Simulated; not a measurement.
# In8Ru2K2, r2SCAN: a self-consistent calculation at fixed positions

Program: an electronic-structure code (development build), plane waves with its own PAW datasets. The cell is a known structure type with other elements put in, then strained and with its atoms displaced. It was generated, and needn't be a real material.

## Input

Lengths are in Å, energies in eV and positions fractional. Keys for the starting density, mixing and convergence are left out.

```yaml
crystal:
  lattice:
    - [-0.011186, 7.043669, -0.002322]
    - [7.041506, -0.011186, 0.004658]
    - [3.511234, 3.518199, -5.949128]
  atoms:
    - { symbol: In, position: [0.694098, 0.549394, 0.29152] }
    - { symbol: In, position: [0.554588, 0.015996, 0.236728] }
    - { symbol: In, position: [0.035951, 0.232047, 0.230828] }
    - { symbol: In, position: [0.232247, 0.74173, 0.288702] }
    - { symbol: In, position: [0.783662, 0.324916, 0.733565] }
    - { symbol: In, position: [0.96978, 0.845234, 0.735199] }
    - { symbol: In, position: [0.490756, 0.976026, 0.727508] }
    - { symbol: In, position: [0.296617, 0.516411, 0.709349] }
    - { symbol: Ru, position: [0.215105, 0.266186, 0.490225] }
    - { symbol: Ru, position: [0.782646, 0.750898, 0.497937] }
    - { symbol: K, position: [0.01435, 0.026136, 0.995572] }
    - { symbol: K, position: [0.486111, 0.502573, 0.044903] }
kpoints:
  mp_grid: { grid: [3, 3, 3], shift: [0.0, 0.0, 0.0] }
magnetization:
  spin_polarized: false
scf:
  occupations: { method: fermi_dirac }
  lower_state_search: "off"
hamiltonian:
  pseudopotentials: { kind: paw }
  xc: r2scan
basis:
  ecutwfc: 500
```

## Result

- Free energy: -59756.2692 eV per cell, -4979.6891 eV per atom (its zero depends on the PAW datasets)
- Energy extrapolated to zero smearing: -59756.1335 eV per cell
- Valence electrons: 154
- k-points at the start of the run: 14
- Spin: not polarised

Electrons near each atom are the smooth valence density's integral over a sphere (radii in Å: In 1.40, Ru 1.40, K 1.40). The spheres may overlap, only waves up to 11 Å⁻¹ are summed, and the values aren't ionic charges.

| Atom | Electrons |
|---|---|
| In 1 | 11.43 |
| In 2 | 11.46 |
| In 3 | 11.42 |
| In 4 | 11.49 |
| In 5 | 11.45 |
| In 6 | 11.44 |
| In 7 | 11.35 |
| In 8 | 11.39 |
| Ru 9 | 14.99 |
| Ru 10 | 15.01 |
| K 11 | 8.11 |
| K 12 | 8.10 |

Long-wave Fourier components of the smooth valence density, as its integral over the cell times exp(-iG·r), in electrons:

| h k l | d, Å | Re | Im |
|---|---|---|---|
| 0 1 0 | 6.064 | 0.84 | 3.40 |
| 1 0 1 | 6.063 | -5.61 | 3.44 |
| 1 0 0 | 6.060 | 2.71 | 1.04 |
| 0 1 1 | 6.057 | 6.00 | -4.25 |
| 0 0 1 | 5.950 | -23.2 | -2.68 |
| 1 -1 0 | 4.988 | 17.9 | 7.44 |
| 1 1 1 | 4.972 | 11.2 | 1.91 |
| 1 -1 1 | 3.825 | -6.45 | -1.34 |
| 1 -1 -1 | 3.820 | -12.0 | 3.99 |
| 1 1 0 | 3.816 | -5.82 | -3.70 |
| 1 1 2 | 3.814 | -9.54 | 3.32 |
| 2 0 1 | 3.522 | 8.56 | 0.40 |
| 0 2 1 | 3.521 | 5.53 | 4.33 |
| 0 1 -1 | 3.458 | 5.56 | -6.67 |

This state isn't known to be the ground state.
